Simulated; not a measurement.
# SbBa2O6Tb, a composed functional +U: a self-consistent calculation at fixed positions

Program: an electronic-structure code (development build), plane waves with its own PAW datasets. The cell is a slab in vacuum. It was generated, and needn't be a real material.

## Input

Lengths are in Å, energies in eV and positions fractional. Keys for the starting density, mixing and convergence are left out.

```yaml
crystal:
  lattice:
    - [5.894819, 0.0, 0.0]
    - [-2.918854, 5.055817, 0.0]
    - [0.0, 0.0, 20.50642885]
  atoms:
    - { symbol: Sb, position: [0.859942, 0.105733, 0.46251143] }
    - { symbol: Ba, position: [0.585405, 0.494716, 0.5367826] }
    - { symbol: Ba, position: [0.20432, 0.782518, 0.41450416] }
    - { symbol: O, position: [0.076087, 0.972367, 0.51566656] }
    - { symbol: O, position: [0.20603, 0.311183, 0.41656096] }
    - { symbol: O, position: [0.710568, 0.279536, 0.41736314] }
    - { symbol: O, position: [0.571108, 0.969167, 0.51328537] }
    - { symbol: O, position: [0.047483, 0.458863, 0.5236474] }
    - { symbol: O, position: [0.728185, 0.798956, 0.41797355] }
    - { symbol: Tb, position: [0.245703, 0.811962, 0.58549584] }
kpoints:
  mp_grid: { grid: [4, 4, 1], shift: [0.0, 0.5, 0.0] }
magnetization:
  spin_polarized: false
scf:
  occupations: { method: fermi_dirac, width: 0.0464 }
hamiltonian:
  pseudopotentials: { kind: paw }
  xc: { exchange: { rpbe: 0.47, pbe: 0.53 }, correlation: pbe }
  hubbard:
    projectors: all-electron-ortho-atomic
    sites: [{ species: Tb, l: f, u_eff: 3.0 }]
efield:
  axis: 3
  dipole_correction: true
basis:
  ecutwfc: 420
```

## Result

- Free energy: -31750.8103 eV per cell, -3175.0810 eV per atom (its zero depends on the PAW datasets)
- Energy extrapolated to zero smearing: -31750.7746 eV per cell
- Valence electrons: 90
- k-points at the start of the run: 8
- Spin: not polarised

Electrons near each atom are the smooth valence density's integral over a sphere (radii in Å: Sb 1.40, Ba 1.40, O 0.95, Tb 1.40). The spheres may overlap, only waves up to 11 Å⁻¹ are summed, and the values aren't ionic charges.

| Atom | Electrons |
|---|---|
| Sb 1 | 14.55 |
| Ba 2 | 7.36 |
| Ba 3 | 7.37 |
| O 4 | 5.67 |
| O 5 | 5.53 |
| O 6 | 5.64 |
| O 7 | 5.83 |
| O 8 | 5.63 |
| O 9 | 5.73 |
| Tb 10 | 17.02 |

Eigenvalues of the Hubbard occupation matrices (for one spin):

- Tb 10 4f: 0.03 0.04 0.18 0.99 0.99 1.00 1.00

Long-wave Fourier components of the smooth valence density, as its integral over the cell times exp(-iG·r), in electrons:

| h k l | d, Å | Re | Im |
|---|---|---|---|
| 0 0 1 | 20.506 | -81.6 | -3.72 |
| 0 0 2 | 10.253 | 59.7 | 6.22 |
| 0 0 3 | 6.835 | -31.7 | -6.48 |
| 0 0 4 | 5.127 | 5.88 | 4.34 |
| 1 0 0 | 5.105 | 8.89 | -5.29 |
| 1 -1 0 | 5.080 | -14.3 | 5.48 |
| 0 1 0 | 5.056 | 14.0 | 8.21 |
| 1 0 1 | 4.954 | 0.60 | 0.85 |
| 1 0 -1 | 4.954 | -17.6 | 5.75 |
| 1 -1 1 | 4.931 | 18.6 | -12.0 |
| 1 -1 -1 | 4.931 | 5.73 | -0.04 |
| 0 1 1 | 4.909 | -21.4 | -6.54 |
| 0 1 -1 | 4.909 | -4.79 | -5.90 |
| 1 0 2 | 4.570 | -8.39 | 6.12 |

This state isn't known to be the ground state.
